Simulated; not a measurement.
# Cu2SeGeS4, r2SCAN: a self-consistent calculation at fixed positions

Program: an electronic-structure code (development build), plane waves with its own PAW datasets. The cell is a known structure type with other elements put in, at an estimated volume. It was generated, and needn't be a real material.

## Input

Lengths are in Å, energies in eV and positions fractional. Keys for the starting density, mixing and convergence are left out.

```yaml
crystal:
  lattice:
    - [0.0, 5.44161, 0.0]
    - [5.44161, 0.0, 0.0]
    - [2.720805, 2.720805, -5.370077]
  atoms:
    - { symbol: Cu, position: [0.75, 0.25, 0.5] }
    - { symbol: Cu, position: [0.25, 0.75, 0.5] }
    - { symbol: Se, position: [0.0, 0.0, 0.0] }
    - { symbol: Ge, position: [0.5, 0.5, 0.0] }
    - { symbol: S, position: [0.1345, 0.1345, 0.249] }
    - { symbol: S, position: [0.8655, 0.3835, 0.751] }
    - { symbol: S, position: [0.6165, 0.6165, 0.249] }
    - { symbol: S, position: [0.3835, 0.8655, 0.751] }
kpoints:
  mp_grid: { grid: [4, 4, 4], shift: [0.0, 0.0, 0.0] }
magnetization:
  spin_polarized: false
scf:
  occupations: { method: gaussian, width: 0.2115 }
  lower_state_search: "off"
hamiltonian:
  pseudopotentials: { kind: paw }
  xc: r2scan
basis:
  ecutwfc: 500
```

## Result

- Free energy: -26666.3698 eV per cell, -3333.2962 eV per atom (its zero depends on the PAW datasets)
- Energy extrapolated to zero smearing: -26666.3470 eV per cell
- Valence electrons: 92
- k-points at the start of the run: 13
- Spin: not polarised

Electrons near each atom are the smooth valence density's integral over a sphere (radii in Å: Cu 1.40, Se 1.40, Ge 1.40, S 1.32). The spheres may overlap, only waves up to 11 Å⁻¹ are summed, and the values aren't ionic charges.

| Atom | Electrons |
|---|---|
| Cu 1 | 18.60 |
| Cu 2 | 18.60 |
| Se 3 | 15.03 |
| Ge 4 | 13.19 |
| S 5 | 5.42 |
| S 6 | 5.42 |
| S 7 | 5.42 |
| S 8 | 5.42 |

Long-wave Fourier components of the smooth valence density, as its integral over the cell times exp(-iG·r), in electrons:

| h k l | d, Å | Re | Im |
|---|---|---|---|
| 0 0 1 | 5.370 | -8.57 | 0.00 |
| 0 1 0 | 4.854 | 0.99 | 0.00 |
| 0 1 1 | 4.854 | 0.99 | 0.00 |
| 1 0 0 | 4.854 | 0.99 | 0.00 |
| 1 0 1 | 4.854 | 0.99 | 0.00 |
| 1 1 1 | 3.848 | -8.85 | 0.00 |
| 1 -1 0 | 3.848 | -8.85 | 0.00 |
| 1 1 0 | 3.128 | 50.5 | -11.1 |
| 1 1 2 | 3.128 | 50.5 | 11.1 |
| 1 -1 1 | 3.128 | 50.5 | -11.1 |
| 1 -1 -1 | 3.128 | 50.5 | 11.1 |
| 0 1 -1 | 2.991 | 1.62 | 0.00 |
| 1 0 -1 | 2.991 | 1.62 | 0.00 |
| 0 1 2 | 2.991 | 1.62 | 0.00 |

This state isn't known to be the ground state.
